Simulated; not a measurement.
# Pb2Na2As4K4, r2SCAN: a self-consistent calculation at fixed positions

Program: an electronic-structure code (development build), plane waves with its own PAW datasets. The cell is a known structure type with other elements put in, then strained and with its atoms displaced. It was generated, and needn't be a real material.

## Input

Lengths are in Å, energies in eV and positions fractional. Keys for the starting density, mixing and convergence are left out.

```yaml
crystal:
  lattice:
    - [0.07797, -0.016767, 6.477185]
    - [6.899092, 0.067252, 0.079862]
    - [3.484518, 7.549139, -3.217548]
  atoms:
    - { symbol: Pb, position: [0.724315, 0.504081, 0.020095] }
    - { symbol: Pb, position: [0.243236, 0.513555, 0.017019] }
    - { symbol: Na, position: [0.246616, 0.978136, 0.990773] }
    - { symbol: Na, position: [0.740353, 0.030994, 0.984704] }
    - { symbol: As, position: [0.576821, 0.58804, 0.196358] }
    - { symbol: As, position: [0.412212, 0.416638, 0.785909] }
    - { symbol: As, position: [0.901125, 0.803105, 0.82404] }
    - { symbol: As, position: [0.128779, 0.205139, 0.198427] }
    - { symbol: K, position: [0.745889, 0.40119, 0.64857] }
    - { symbol: K, position: [0.177166, 0.58457, 0.371636] }
    - { symbol: K, position: [0.663573, 0.034024, 0.353638] }
    - { symbol: K, position: [0.355886, 0.921897, 0.67639] }
kpoints:
  mp_grid: { grid: [3, 3, 3], shift: [0.0, 0.0, 0.5] }
magnetization:
  spin_polarized: false
scf:
  occupations: { method: fermi_dirac }
  lower_state_search: "off"
hamiltonian:
  pseudopotentials: { kind: paw }
  xc: r2scan
basis:
  ecutwfc: 500
```

## Result

- Free energy: -52448.3632 eV per cell, -4370.6969 eV per atom (its zero depends on the PAW datasets)
- Energy extrapolated to zero smearing: -52448.3185 eV per cell
- Valence electrons: 142
- k-points at the start of the run: 14
- Spin: not polarised

Electrons near each atom are the smooth valence density's integral over a sphere (radii in Å: Pb 1.40, Na 1.40, As 1.40, K 1.40). The spheres may overlap, only waves up to 11 Å⁻¹ are summed, and the values aren't ionic charges.

| Atom | Electrons |
|---|---|
| Pb 1 | 12.39 |
| Pb 2 | 12.45 |
| Na 3 | 8.35 |
| Na 4 | 8.35 |
| As 5 | 14.50 |
| As 6 | 14.17 |
| As 7 | 14.25 |
| As 8 | 14.21 |
| K 9 | 7.88 |
| K 10 | 7.85 |
| K 11 | 7.84 |
| K 12 | 7.87 |

Long-wave Fourier components of the smooth valence density, as its integral over the cell times exp(-iG·r), in electrons:

| h k l | d, Å | Re | Im |
|---|---|---|---|
| 0 0 1 | 7.506 | 41.5 | -0.39 |
| 0 1 1 | 6.314 | -18.5 | 6.26 |
| 0 1 0 | 6.221 | -21.2 | 2.30 |
| 1 0 -1 | 5.958 | 6.01 | 2.06 |
| 1 0 0 | 5.934 | -10.1 | -1.68 |
| 1 1 0 | 4.778 | 7.91 | 2.64 |
| 1 -1 -1 | 4.666 | -0.83 | -0.10 |
| 0 1 2 | 4.089 | -7.14 | 13.7 |
| 1 1 1 | 4.048 | -19.1 | 4.51 |
| 1 1 -1 | 4.013 | 24.8 | -7.00 |
| 0 1 -1 | 4.013 | 0.96 | -0.77 |
| 1 -1 -2 | 3.994 | -24.4 | 3.16 |
| 1 0 -2 | 3.970 | 9.12 | -4.27 |
| 1 0 1 | 3.949 | -1.97 | -2.10 |

This state isn't known to be the ground state.
